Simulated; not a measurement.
# Ga11P12, PBEsol: a self-consistent calculation at fixed positions

Program: an electronic-structure code (development build), plane waves with its own PAW datasets. The cell is a crystal's, with a point defect. It was generated, and needn't be a real material.

## Input

Lengths are in Å, energies in eV and positions fractional. Keys for the starting density, mixing and convergence are left out.

```yaml
crystal:
  lattice:
    - [0.0, 5.49989131, 5.49989131]
    - [5.49989131, 0.0, 5.49989131]
    - [8.24983697, 8.24983697, 0.0]
  atoms:
    - { symbol: Ga, position: [0.0, 0.0, 0.333333333] }
    - { symbol: Ga, position: [0.0, 0.0, 0.666666667] }
    - { symbol: Ga, position: [0.0, 0.5, 0.0] }
    - { symbol: Ga, position: [0.0, 0.5, 0.333333333] }
    - { symbol: Ga, position: [0.0, 0.5, 0.666666667] }
    - { symbol: Ga, position: [0.5, 0.0, 0.0] }
    - { symbol: Ga, position: [0.5, 0.0, 0.333333333] }
    - { symbol: Ga, position: [0.5, 0.0, 0.666666667] }
    - { symbol: Ga, position: [0.5, 0.5, 0.0] }
    - { symbol: Ga, position: [0.5, 0.5, 0.333333333] }
    - { symbol: Ga, position: [0.5, 0.5, 0.666666667] }
    - { symbol: P, position: [0.125, 0.125, 0.083333333], spin: 0.75 }
    - { symbol: P, position: [0.125, 0.125, 0.416666667] }
    - { symbol: P, position: [0.125, 0.125, 0.75], spin: 0.75 }
    - { symbol: P, position: [0.125, 0.625, 0.083333333], spin: 0.75 }
    - { symbol: P, position: [0.125, 0.625, 0.416666667] }
    - { symbol: P, position: [0.125, 0.625, 0.75] }
    - { symbol: P, position: [0.625, 0.125, 0.083333333], spin: 0.75 }
    - { symbol: P, position: [0.625, 0.125, 0.416666667] }
    - { symbol: P, position: [0.625, 0.125, 0.75] }
    - { symbol: P, position: [0.625, 0.625, 0.083333333] }
    - { symbol: P, position: [0.625, 0.625, 0.416666667] }
    - { symbol: P, position: [0.625, 0.625, 0.75] }
kpoints:
  mp_grid: { grid: [3, 3, 2], shift: [0.0, 0.0, 0.5] }
magnetization:
  spin_polarized: true
scf:
  occupations: { method: fermi_dirac, width: 0.0266 }
hamiltonian:
  pseudopotentials: { kind: paw }
  xc: pbesol
basis:
  ecutwfc: 420
```

## Result

- Free energy: -50060.9489 eV per cell, -2176.5630 eV per atom (its zero depends on the PAW datasets)
- Energy extrapolated to zero smearing: -50060.9418 eV per cell
- Valence electrons: 203
- k-points at the start of the run: 6
- Spin: collinear

Electrons near each atom are the smooth valence density's integral over a sphere (radii in Å: Ga 1.40, P 1.39). The spheres may overlap, only waves up to 11 Å⁻¹ are summed, and the values aren't ionic charges. The spin moments are the program's own, from other spheres that don't overlap.

| Atom | Electrons | Spin moment, μB |
|---|---|---|
| Ga 1 | 12.26 | 0.01 |
| Ga 2 | 12.26 | 0.00 |
| Ga 3 | 12.25 | 0.00 |
| Ga 4 | 12.25 | 0.00 |
| Ga 5 | 12.25 | 0.00 |
| Ga 6 | 12.25 | 0.00 |
| Ga 7 | 12.25 | 0.00 |
| Ga 8 | 12.25 | 0.00 |
| Ga 9 | 12.24 | 0.00 |
| Ga 10 | 12.25 | 0.00 |
| Ga 11 | 12.25 | 0.00 |
| P 12 | 4.35 | 0.04 |
| P 13 | 4.57 | 0.03 |
| P 14 | 4.38 | 0.19 |
| P 15 | 4.35 | 0.03 |
| P 16 | 4.58 | 0.02 |
| P 17 | 4.60 | 0.00 |
| P 18 | 4.35 | 0.03 |
| P 19 | 4.58 | 0.02 |
| P 20 | 4.60 | 0.00 |
| P 21 | 4.59 | 0.00 |
| P 22 | 4.59 | 0.00 |
| P 23 | 4.59 | 0.00 |

Long-wave Fourier components of the smooth valence density, as its integral over the cell times exp(-iG·r), in electrons:

| h k l | d, Å | Re | Im |
|---|---|---|---|
| 0 0 1 | 9.526 | -12.3 | 0.03 |
| 1 1 1 | 6.736 | -11.8 | 0.02 |
| 0 1 1 | 6.351 | -11.7 | 0.01 |
| 1 0 1 | 6.351 | -11.7 | 0.01 |
| 0 1 0 | 6.351 | -11.7 | -0.02 |
| 1 0 0 | 6.351 | -11.7 | -0.02 |
| 1 1 2 | 5.500 | -11.3 | 0.02 |
| 1 1 0 | 5.500 | -11.4 | 0.00 |
| 0 0 2 | 4.763 | -11.0 | -0.01 |
| 0 1 2 | 4.621 | -10.8 | 0.02 |
| 1 0 2 | 4.621 | -10.8 | 0.02 |
| 0 1 -1 | 4.621 | -10.8 | -0.01 |
| 1 0 -1 | 4.621 | -10.8 | -0.01 |
| 1 1 3 | 3.889 | -10.1 | 0.01 |

This state isn't known to be the ground state.
